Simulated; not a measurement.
# Rb2Ir2Cl6, r2SCAN: a self-consistent calculation at fixed positions

Program: an electronic-structure code (development build), plane waves with its own PAW datasets. The cell is a known structure type with other elements put in, at an estimated volume. It was generated, and needn't be a real material.

## Input

Lengths are in Å, energies in eV and positions fractional. Keys for the starting density, mixing and convergence are left out.

```yaml
crystal:
  lattice:
    - [3.53392, 6.120927, 0.0]
    - [-3.53392, 6.120927, 0.0]
    - [0.0, 0.0, 5.866451]
  atoms:
    - { symbol: Rb, position: [0.3333, 0.3334, 0.75] }
    - { symbol: Rb, position: [0.6666, 0.6667, 0.25] }
    - { symbol: Ir, position: [0.0, 0.0, 0.0] }
    - { symbol: Ir, position: [0.0, 0.0, 0.5] }
    - { symbol: Cl, position: [0.15432, 0.15432, 0.25] }
    - { symbol: Cl, position: [0.84568, 0.30864, 0.75] }
    - { symbol: Cl, position: [0.69136, 0.15432, 0.25] }
    - { symbol: Cl, position: [0.84568, 0.84568, 0.75] }
    - { symbol: Cl, position: [0.15432, 0.69136, 0.25] }
    - { symbol: Cl, position: [0.30864, 0.84568, 0.75] }
kpoints:
  mp_grid: { grid: [3, 3, 3], shift: [0.0, 0.0, 0.5] }
magnetization:
  spin_polarized: false
scf:
  occupations: { method: fermi_dirac, width: 0.0779 }
  lower_state_search: "off"
hamiltonian:
  pseudopotentials: { kind: paw }
  xc: r2scan
total_charge: 1
basis:
  ecutwfc: 500
```

## Result

- Free energy: -36971.3088 eV per cell, -3697.1309 eV per atom (its zero depends on the PAW datasets)
- Energy extrapolated to zero smearing: -36971.2427 eV per cell
- Valence electrons: 93
- k-points at the start of the run: 8
- Spin: not polarised

Electrons near each atom are the smooth valence density's integral over a sphere (radii in Å: Rb 1.40, Ir 1.40, Cl 1.28). The spheres may overlap, only waves up to 11 Å⁻¹ are summed, and the values aren't ionic charges.

| Atom | Electrons |
|---|---|
| Rb 1 | 7.42 |
| Rb 2 | 7.42 |
| Ir 3 | 16.04 |
| Ir 4 | 16.04 |
| Cl 5 | 6.29 |
| Cl 6 | 6.29 |
| Cl 7 | 6.29 |
| Cl 8 | 6.29 |
| Cl 9 | 6.29 |
| Cl 10 | 6.29 |

Long-wave Fourier components of the smooth valence density, as its integral over the cell times exp(-iG·r), in electrons:

| h k l | d, Å | Re | Im |
|---|---|---|---|
| 0 1 0 | 6.121 | 31.4 | 0.00 |
| 1 0 0 | 6.121 | 31.4 | 0.00 |
| 1 1 0 | 6.121 | 31.4 | 0.00 |
| 0 1 1 | 4.235 | 3.02 | 0.00 |
| 0 1 -1 | 4.235 | -3.02 | 0.00 |
| 1 0 1 | 4.235 | 3.02 | 0.00 |
| 1 0 -1 | 4.235 | -3.02 | 0.00 |
| 1 1 1 | 4.235 | -3.03 | 0.00 |
| 1 1 -1 | 4.235 | 3.03 | 0.00 |
| 1 -1 0 | 3.534 | 24.5 | 0.01 |
| 1 2 0 | 3.534 | 24.5 | 0.00 |
| 2 1 0 | 3.534 | 24.5 | 0.00 |
| 0 2 0 | 3.061 | 5.54 | 0.00 |
| 2 0 0 | 3.061 | 5.54 | 0.00 |

This state isn't known to be the ground state.
